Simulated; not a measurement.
# V2Zr2Si2, PBE: a self-consistent calculation at fixed positions

Program: an electronic-structure code (development build), plane waves with its own PAW datasets. The cell is strained, with displaced atoms. It was generated, and needn't be a real material.

## Input

Lengths are in Å, energies in eV and positions fractional. Keys for the starting density, mixing and convergence are left out.

```yaml
crystal:
  lattice:
    - [3.752107, -0.012064, 0.021665]
    - [-0.012064, 3.613622, 0.085962]
    - [0.042286, 0.167782, 7.130165]
  atoms:
    - { symbol: V, position: [0.987419, 0.048748, 0.010606] }
    - { symbol: V, position: [0.565321, 0.53164, 0.006213] }
    - { symbol: Zr, position: [0.487772, 0.028523, 0.652188] }
    - { symbol: Zr, position: [0.991185, 0.514569, 0.349418] }
    - { symbol: Si, position: [0.433873, 0.02323, 0.264836] }
    - { symbol: Si, position: [0.028343, 0.452495, 0.763451] }
kpoints:
  mp_grid: { grid: [5, 5, 3], shift: [0.5, 0.0, 0.5] }
magnetization:
  spin_polarized: false
scf:
  occupations: { method: fermi_dirac }
  lower_state_search: "off"
hamiltonian:
  pseudopotentials: { kind: paw }
  xc: pbe
basis:
  ecutwfc: 420
```

## Result

- Free energy: -15467.1623 eV per cell, -2577.8604 eV per atom (its zero depends on the PAW datasets)
- Energy extrapolated to zero smearing: -15467.0972 eV per cell
- Valence electrons: 58
- k-points at the start of the run: 38
- Spin: not polarised

Electrons near each atom are the smooth valence density's integral over a sphere (radii in Å: V 1.40, Zr 1.40, Si 1.40). The spheres may overlap, only waves up to 11 Å⁻¹ are summed, and the values aren't ionic charges.

| Atom | Electrons |
|---|---|
| V 1 | 12.65 |
| V 2 | 12.52 |
| Zr 3 | 10.16 |
| Zr 4 | 10.21 |
| Si 5 | 3.84 |
| Si 6 | 3.92 |

Long-wave Fourier components of the smooth valence density, as its integral over the cell times exp(-iG·r), in electrons:

| h k l | d, Å | Re | Im |
|---|---|---|---|
| 0 0 1 | 7.124 | 11.6 | -1.20 |
| 1 0 0 | 3.752 | 0.95 | 3.39 |
| 0 1 0 | 3.611 | -0.29 | -2.46 |
| 0 0 2 | 3.562 | 10.7 | -1.31 |
| 1 0 1 | 3.336 | 1.49 | -3.88 |
| 1 0 -1 | 3.303 | 0.36 | 12.8 |
| 0 1 1 | 3.284 | 1.19 | 6.97 |
| 0 1 -1 | 3.161 | -1.91 | -8.10 |
| 1 -1 0 | 2.611 | 3.40 | -0.76 |
| 1 0 2 | 2.599 | 0.35 | 12.8 |
| 0 1 2 | 2.598 | -1.66 | -9.80 |
| 1 1 0 | 2.592 | 2.26 | -5.58 |
| 1 0 -2 | 2.568 | 0.83 | -4.59 |
| 0 1 -2 | 2.478 | 0.94 | 8.48 |

This state isn't known to be the ground state.
